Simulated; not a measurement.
# AlPt, a composed functional: a self-consistent calculation at fixed positions

Program: an electronic-structure code (development build), plane waves with its own PAW datasets. The cell is a known structure type with other elements put in, then strained and with its atoms displaced. It was generated, and needn't be a real material.

## Input

Lengths are in Å, energies in eV and positions fractional. Keys for the starting density, mixing and convergence are left out.

```yaml
crystal:
  lattice:
    - [-0.026186, 2.349421, 2.370184]
    - [2.379273, -0.028676, 2.372673]
    - [2.372016, 2.344653, -0.021419]
  atoms:
    - { symbol: Al, position: [0.998514, 0.9825, 0.987851] }
    - { symbol: Pt, position: [0.516248, 0.516115, 0.485147] }
kpoints:
  mp_grid: { grid: [4, 4, 5], shift: [0, 0, 0] }
magnetization:
  spin_polarized: false
scf:
  occupations: { method: gaussian, width: 0.0304 }
hamiltonian:
  pseudopotentials: { kind: paw }
  xc:
    exchange: hjs_pbesol
    correlation: pbesol
    exx: { coeff: 0.22, omega: 0.164 }
basis:
  ecutwfc: 420
```

## Result

The hybrid ran on the mesh above. Its free energy and density were then corrected to a 6×6×7 mesh, by adding the change that a PBEsol run showed between the two meshes.

- Free energy: -12945.9997 eV per cell, -6472.9998 eV per atom (its zero depends on the PAW datasets)
- Valence electrons: 21
- k-points at the start of the run: 42
- Spin: not polarised

Electrons near each atom are the smooth valence density's integral over a sphere (radii in Å: Al 1.40, Pt 1.40). The spheres may overlap, only waves up to 11 Å⁻¹ are summed, and the values aren't ionic charges.

| Atom | Electrons |
|---|---|
| Al 1 | 3.23 |
| Pt 2 | 17.59 |

Long-wave Fourier components of the smooth valence density, as its integral over the cell times exp(-iG·r), in electrons:

| h k l | d, Å | Re | Im |
|---|---|---|---|
| 0 1 0 | 2.760 | -9.67 | 1.10 |
| 1 0 0 | 2.756 | -9.66 | 1.05 |
| 0 0 1 | 2.748 | -9.63 | -0.91 |
| 1 1 1 | 2.716 | -9.51 | 1.21 |
| 0 1 1 | 2.389 | 8.46 | -0.05 |
| 1 1 0 | 2.382 | 8.25 | -1.68 |
| 1 0 1 | 2.361 | 8.30 | -0.07 |
| 1 0 -1 | 1.693 | 4.28 | -0.87 |
| 1 -1 0 | 1.691 | 4.36 | 0.01 |
| 0 1 -1 | 1.685 | 4.24 | -0.87 |
| 1 2 1 | 1.680 | 4.19 | -0.97 |
| 2 1 1 | 1.668 | 4.12 | -0.95 |
| 1 1 2 | 1.667 | 4.22 | -0.11 |
| 1 -1 -1 | 1.446 | -3.06 | 0.34 |

This state isn't known to be the ground state.
